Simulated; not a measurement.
# Ca4Rh2As4, a composed functional +U: a self-consistent calculation at fixed positions

Program: an electronic-structure code (development build), plane waves with its own PAW datasets. The cell is a known structure type with other elements put in, then strained and with its atoms displaced. It was generated, and needn't be a real material.

## Input

Lengths are in Å, energies in eV and positions fractional. Keys for the starting density, mixing and convergence are left out.

```yaml
crystal:
  lattice:
    - [4.345516, -0.017203, -0.015011]
    - [2.205651, -8.174419, 0.062074]
    - [0.024837, 0.06021, -7.11054]
  atoms:
    - { symbol: Ca, position: [0.299563, 0.39735, 0.431651] }
    - { symbol: Ca, position: [0.695288, 0.603472, 0.939133] }
    - { symbol: Ca, position: [0.469235, 0.060679, 0.767483] }
    - { symbol: Ca, position: [0.540646, 0.935584, 0.272887] }
    - { symbol: Rh, position: [0.089625, 0.803089, 0.609767] }
    - { symbol: Rh, position: [0.903017, 0.198117, 0.109331] }
    - { symbol: As, position: [0.059956, 0.873279, 0.984684] }
    - { symbol: As, position: [0.944317, 0.130443, 0.487585] }
    - { symbol: As, position: [0.304836, 0.360313, 0.988195] }
    - { symbol: As, position: [0.68804, 0.632997, 0.499155] }
kpoints:
  mp_grid: { grid: [4, 3, 3], shift: [0.5, 0.0, 0.5] }
magnetization:
  spin_polarized: false
scf:
  occupations: { method: fermi_dirac }
  lower_state_search: "off"
hamiltonian:
  pseudopotentials: { kind: paw }
  xc: { exchange: { pbe: 0.62, slater: 0.38 }, correlation: pbe }
  hubbard:
    projectors: all-electron-ortho-atomic
    sites: [{ species: Rh, l: d, u_eff: 0.57 }]
basis:
  ecutwfc: 420
```

## Result

- Free energy: -39090.2303 eV per cell, -3909.0230 eV per atom (its zero depends on the PAW datasets)
- Energy extrapolated to zero smearing: -39090.0938 eV per cell
- Valence electrons: 134
- k-points at the start of the run: 18
- Spin: not polarised

Electrons near each atom are the smooth valence density's integral over a sphere (radii in Å: Ca 1.40, Rh 1.40, As 1.40). The spheres may overlap, only waves up to 11 Å⁻¹ are summed, and the values aren't ionic charges.

| Atom | Electrons |
|---|---|
| Ca 1 | 8.40 |
| Ca 2 | 8.40 |
| Ca 3 | 8.48 |
| Ca 4 | 8.46 |
| Rh 5 | 15.97 |
| Rh 6 | 15.97 |
| As 7 | 14.00 |
| As 8 | 13.98 |
| As 9 | 13.97 |
| As 10 | 13.97 |

Eigenvalues of the Hubbard occupation matrices (for one spin):

- Rh 5 4d: 0.74 0.81 0.84 0.91 0.92
- Rh 6 4d: 0.74 0.80 0.84 0.92 0.93

Long-wave Fourier components of the smooth valence density, as its integral over the cell times exp(-iG·r), in electrons:

| h k l | d, Å | Re | Im |
|---|---|---|---|
| 0 1 0 | 8.165 | 13.6 | -0.43 |
| 0 0 1 | 7.110 | -0.17 | 0.91 |
| 0 1 -1 | 5.408 | 16.4 | -14.3 |
| 0 1 1 | 5.317 | -15.9 | -14.1 |
| 1 1 0 | 4.208 | 13.1 | -0.41 |
| 1 0 0 | 4.191 | 17.7 | 0.36 |
| 0 2 0 | 4.082 | -11.6 | 0.26 |
| 1 0 1 | 3.628 | 8.26 | -7.68 |
| 1 1 1 | 3.625 | -8.43 | 6.83 |
| 1 1 -1 | 3.617 | 8.32 | 7.23 |
| 1 0 -1 | 3.593 | -7.98 | -7.72 |
| 0 2 -1 | 3.567 | -2.19 | 20.3 |
| 0 0 2 | 3.555 | 45.1 | -5.72 |
| 0 2 1 | 3.514 | 0.85 | 20.3 |

This state isn't known to be the ground state.
